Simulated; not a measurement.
# Pr6Se8, PBE: a self-consistent calculation at fixed positions

Program: an electronic-structure code (development build), plane waves with its own PAW datasets. The cell matches entry 1538245 of the Crystallography Open Database, at 0.963 times its volume per atom.

## Input

Lengths are in Å, energies in eV and positions fractional. Keys for the starting density, mixing and convergence are left out.

```yaml
crystal:
  lattice:
    - [-4.407222, 4.407222, 4.407222]
    - [4.407222, -4.407222, 4.407222]
    - [4.407222, 4.407222, -4.407222]
  atoms:
    - { symbol: Pr, position: [0.25, 0.625, 0.375] }
    - { symbol: Pr, position: [0.375, 0.25, 0.625] }
    - { symbol: Pr, position: [0.75, 0.875, 0.125] }
    - { symbol: Pr, position: [0.125, 0.75, 0.875] }
    - { symbol: Pr, position: [0.625, 0.375, 0.25] }
    - { symbol: Pr, position: [0.875, 0.125, 0.75] }
    - { symbol: Se, position: [0.166, 0.166, 0.166] }
    - { symbol: Se, position: [0.834, 0.5, 0.0] }
    - { symbol: Se, position: [0.5, 0.0, 0.334] }
    - { symbol: Se, position: [0.0, 0.834, 0.5] }
    - { symbol: Se, position: [0.334, 0.5, 0.0] }
    - { symbol: Se, position: [0.666, 0.666, 0.666] }
    - { symbol: Se, position: [0.0, 0.334, 0.5] }
    - { symbol: Se, position: [0.5, 0.0, 0.834] }
kpoints:
  mp_grid: { grid: [3, 3, 3], shift: [0.0, 0.0, 0.0] }
magnetization:
  spin_polarized: false
scf:
  occupations: { method: fermi_dirac }
  lower_state_search: "off"
hamiltonian:
  pseudopotentials: { kind: paw }
  xc: pbe
basis:
  ecutwfc: 420
```

## Result

- Free energy: -85383.4295 eV per cell, -6098.8164 eV per atom (its zero depends on the PAW datasets)
- Energy extrapolated to zero smearing: -85382.0268 eV per cell
- Valence electrons: 206
- k-points at the start of the run: 4
- Spin: not polarised

Electrons near each atom are the smooth valence density's integral over a sphere (radii in Å: Pr 1.40, Se 1.40). The spheres may overlap, only waves up to 11 Å⁻¹ are summed, and the values aren't ionic charges.

| Atom | Electrons |
|---|---|
| Pr 1 | 10.43 |
| Pr 2 | 10.43 |
| Pr 3 | 10.43 |
| Pr 4 | 10.43 |
| Pr 5 | 10.43 |
| Pr 6 | 10.43 |
| Se 7 | 15.16 |
| Se 8 | 15.16 |
| Se 9 | 15.16 |
| Se 10 | 15.16 |
| Se 11 | 15.16 |
| Se 12 | 15.16 |
| Se 13 | 15.16 |
| Se 14 | 15.16 |

Long-wave Fourier components of the smooth valence density, as its integral over the cell times exp(-iG·r), in electrons:

| h k l | d, Å | Re | Im |
|---|---|---|---|
| 2 0 -1 | 3.599 | -22.2 | 1.32 |
| 2 -1 0 | 3.599 | 22.2 | -1.32 |
| 2 -1 -1 | 3.599 | 22.2 | -1.32 |
| 0 1 1 | 3.599 | -22.2 | -1.32 |
| 0 1 -2 | 3.599 | -22.2 | -1.32 |
| 0 2 -1 | 3.599 | 22.2 | -1.32 |
| 1 0 1 | 3.599 | -22.2 | -1.32 |
| 1 0 -2 | 3.599 | 22.2 | 1.32 |
| 1 1 0 | 3.599 | -22.2 | -1.32 |
| 1 1 -2 | 3.599 | 22.2 | 1.32 |
| 1 -2 0 | 3.599 | -22.2 | -1.32 |
| 1 -2 1 | 3.599 | 22.2 | 1.32 |
| 0 0 2 | 3.116 | 10.9 | 0.00 |
| 0 2 0 | 3.116 | 10.9 | 0.00 |

This state isn't known to be the ground state.
